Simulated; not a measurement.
# Li4Br4, PBE: a self-consistent calculation at fixed positions

Program: an electronic-structure code (development build), plane waves with its own PAW datasets. The cell is a known structure type with other elements put in, at an estimated volume, with no exact symmetry. It was generated, and needn't be a real material.

## Input

Lengths are in Å, energies in eV and positions fractional. Keys for the starting density, mixing and convergence are left out.

```yaml
crystal:
  lattice:
    - [3.68821367, -0.03527677, -0.00545176]
    - [-0.06049028, 6.33924128, -0.03658658]
    - [-0.06440289, -0.03538254, 6.24732555]
  atoms:
    - { symbol: Li, position: [0.117581, 0.502598, 0.461184] }
    - { symbol: Li, position: [0.625242, 0.004784, 0.459582] }
    - { symbol: Li, position: [0.128891, 0.50136, 0.954816] }
    - { symbol: Li, position: [0.641652, 0.99997, 0.961647] }
    - { symbol: Br, position: [0.127537, 0.160899, 0.70674] }
    - { symbol: Br, position: [0.631996, 0.666239, 0.709821] }
    - { symbol: Br, position: [0.132952, 0.833718, 0.211564] }
    - { symbol: Br, position: [0.62817, 0.32835, 0.215206] }
kpoints:
  mp_grid: { grid: [5, 3, 3], shift: [0.0, 0.0, 0.5] }
magnetization:
  spin_polarized: false
scf:
  occupations: { method: fermi_dirac }
hamiltonian:
  pseudopotentials: { kind: paw }
  xc: pbe
basis:
  ecutwfc: 420
```

## Result

- Free energy: -11963.4735 eV per cell, -1495.4342 eV per atom (its zero depends on the PAW datasets)
- Energy extrapolated to zero smearing: -11963.4735 eV per cell
- Valence electrons: 40
- k-points at the start of the run: 23
- Spin: not polarised

Electrons near each atom are the smooth valence density's integral over a sphere (radii in Å: Li 1.40, Br 1.40). The spheres may overlap, only waves up to 11 Å⁻¹ are summed, and the values aren't ionic charges.

| Atom | Electrons |
|---|---|
| Li 1 | 2.76 |
| Li 2 | 2.80 |
| Li 3 | 2.72 |
| Li 4 | 2.75 |
| Br 5 | 6.19 |
| Br 6 | 6.19 |
| Br 7 | 6.19 |
| Br 8 | 6.18 |

Long-wave Fourier components of the smooth valence density, as its integral over the cell times exp(-iG·r), in electrons:

| h k l | d, Å | Re | Im |
|---|---|---|---|
| 0 1 0 | 6.338 | 0.34 | -0.01 |
| 0 0 1 | 6.247 | -0.38 | -0.03 |
| 0 1 -1 | 4.475 | 0.24 | 0.30 |
| 0 1 1 | 4.424 | -0.17 | 0.06 |
| 1 0 0 | 3.688 | 0.19 | 0.18 |
| 1 -1 0 | 3.214 | -0.94 | 0.55 |
| 1 0 -1 | 3.192 | 0.07 | -0.20 |
| 0 2 0 | 3.169 | 1.21 | -0.43 |
| 1 1 0 | 3.161 | -0.66 | 0.89 |
| 1 0 1 | 3.159 | -0.05 | 0.22 |
| 0 0 2 | 3.123 | -4.52 | -2.25 |
| 1 -1 -1 | 2.863 | 4.65 | -7.79 |
| 1 -1 1 | 2.853 | -7.43 | 5.37 |
| 0 2 -1 | 2.839 | -8.69 | 1.96 |

This state isn't known to be the ground state.
